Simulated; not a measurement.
# ThCl6Cs2, a composed functional: a self-consistent calculation at fixed positions

Program: an electronic-structure code (development build), plane waves with its own PAW datasets. The cell is strained, with displaced atoms. It was generated, and needn't be a real material.

## Input

Lengths are in Å, energies in eV and positions fractional. Keys for the starting density, mixing and convergence are left out.

```yaml
crystal:
  lattice:
    - [7.661829, 0.054168, 0.058444]
    - [-3.784003, 6.52574, -0.053302]
    - [0.046347, -0.02205, 6.081792]
  atoms:
    - { symbol: Th, position: [0.00547, 0.00353, 0.005109] }
    - { symbol: Cl, position: [0.182831, 0.826926, 0.260101] }
    - { symbol: Cl, position: [0.184727, 0.350287, 0.246558] }
    - { symbol: Cl, position: [0.633762, 0.807193, 0.264762] }
    - { symbol: Cl, position: [0.831194, 0.183934, 0.73704] }
    - { symbol: Cl, position: [0.343891, 0.163694, 0.727536] }
    - { symbol: Cl, position: [0.819518, 0.651635, 0.752448] }
    - { symbol: Cs, position: [0.354519, 0.66298, 0.735641] }
    - { symbol: Cs, position: [0.665952, 0.325238, 0.25503] }
kpoints:
  mp_grid: { grid: [3, 3, 3], shift: [0.0, 0.0, 0.5] }
magnetization:
  spin_polarized: false
scf:
  occupations: { method: fermi_dirac }
  lower_state_search: "off"
hamiltonian:
  pseudopotentials: { kind: paw }
  xc: { exchange: pbe, correlation: lyp }
basis:
  ecutwfc: 420
```

## Result

- Free energy: -31051.8148 eV per cell, -3450.2016 eV per atom (its zero depends on the PAW datasets)
- Energy extrapolated to zero smearing: -31051.8148 eV per cell
- Valence electrons: 72
- k-points at the start of the run: 14
- Spin: not polarised

Electrons near each atom are the smooth valence density's integral over a sphere (radii in Å: Th 1.40, Cl 1.28, Cs 1.40). The spheres may overlap, only waves up to 11 Å⁻¹ are summed, and the values aren't ionic charges.

| Atom | Electrons |
|---|---|
| Th 1 | 8.38 |
| Cl 2 | 6.19 |
| Cl 3 | 6.22 |
| Cl 4 | 6.19 |
| Cl 5 | 6.19 |
| Cl 6 | 6.20 |
| Cl 7 | 6.21 |
| Cs 8 | 6.67 |
| Cs 9 | 6.66 |

Long-wave Fourier components of the smooth valence density, as its integral over the cell times exp(-iG·r), in electrons:

| h k l | d, Å | Re | Im |
|---|---|---|---|
| 1 0 0 | 6.655 | 4.34 | -0.63 |
| 1 -1 0 | 6.573 | 6.86 | 0.43 |
| 0 1 0 | 6.552 | 5.74 | -0.06 |
| 0 0 1 | 6.081 | 5.66 | -0.31 |
| 1 0 1 | 4.511 | 5.52 | 0.52 |
| 1 -1 1 | 4.502 | 7.69 | 0.34 |
| 0 1 -1 | 4.474 | 4.81 | -0.18 |
| 1 0 -1 | 4.468 | 9.42 | -0.25 |
| 0 1 1 | 4.441 | 7.00 | -0.15 |
| 1 -1 -1 | 4.426 | 6.03 | -0.75 |
| 2 -1 0 | 3.830 | 5.18 | -1.87 |
| 1 1 0 | 3.818 | 5.45 | -2.60 |
| 1 -2 0 | 3.771 | 5.03 | -2.38 |
| 2 0 0 | 3.328 | -10.3 | 0.26 |

This state isn't known to be the ground state.
